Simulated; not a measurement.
# ZrGaNi2, PBE with spin-orbit coupling: a self-consistent calculation at fixed positions

Program: an electronic-structure code (development build), plane waves with its own PAW datasets. The cell matches entry 1522464 of the Crystallography Open Database, at 1.022 times its volume per atom.

## Input

Lengths are in Å, energies in eV and positions fractional. Keys for the starting density, mixing and convergence are left out.

```yaml
crystal:
  lattice:
    - [0.0, 3.073788, 3.073788]
    - [3.073788, 0.0, 3.073788]
    - [3.073788, 3.073788, 0.0]
  atoms:
    - { symbol: Zr, position: [0.5, 0.5, 0.5] }
    - { symbol: Ga, position: [0.0, 0.0, 0.0] }
    - { symbol: Ni, position: [0.25, 0.25, 0.25] }
    - { symbol: Ni, position: [0.75, 0.75, 0.75] }
kpoints:
  mp_grid: { grid: [5, 5, 5], shift: [0.0, 0.0, 0.0] }
magnetization:
  noncollinear: true
  spin_orbit: true
scf:
  occupations: { method: fermi_dirac }
hamiltonian:
  pseudopotentials: { kind: paw_fr }
  xc: pbe
basis:
  ecutwfc: 420
```

## Result

- Free energy: -19650.0545 eV per cell, -4912.5136 eV per atom (its zero depends on the PAW datasets)
- Energy extrapolated to zero smearing: -19649.9975 eV per cell
- Valence electrons: 61
- k-points at the start of the run: 10
- Spin: spinor wavefunctions, with every site's spin moment under 0.01 μB

Electrons near each atom are the smooth valence density's integral over a sphere (radii in Å: Zr 1.40, Ga 1.40, Ni 1.38). The spheres may overlap, only waves up to 11 Å⁻¹ are summed, and the values aren't ionic charges.

| Atom | Electrons |
|---|---|
| Zr 1 | 10.17 |
| Ga 2 | 12.25 |
| Ni 3 | 17.72 |
| Ni 4 | 17.72 |

Long-wave Fourier components of the smooth valence density, as its integral over the cell times exp(-iG·r), in electrons:

| h k l | d, Å | Re | Im |
|---|---|---|---|
| 0 0 1 | 3.549 | 2.84 | 0.00 |
| 0 1 0 | 3.549 | 2.84 | 0.00 |
| 1 0 0 | 3.549 | 2.84 | 0.00 |
| 1 1 1 | 3.549 | 2.84 | 0.00 |
| 0 1 1 | 3.074 | -12.3 | 0.00 |
| 1 0 1 | 3.074 | -12.3 | 0.00 |
| 1 1 0 | 3.074 | -12.3 | 0.00 |
| 0 1 -1 | 2.174 | 33.4 | 0.00 |
| 1 0 -1 | 2.174 | 33.4 | 0.00 |
| 1 1 2 | 2.174 | 33.4 | 0.00 |
| 1 2 1 | 2.174 | 33.4 | 0.00 |
| 1 -1 0 | 2.174 | 33.4 | 0.00 |
| 2 1 1 | 2.174 | 33.4 | 0.00 |
| 0 1 2 | 1.854 | 3.83 | 0.00 |

This state isn't known to be the ground state.
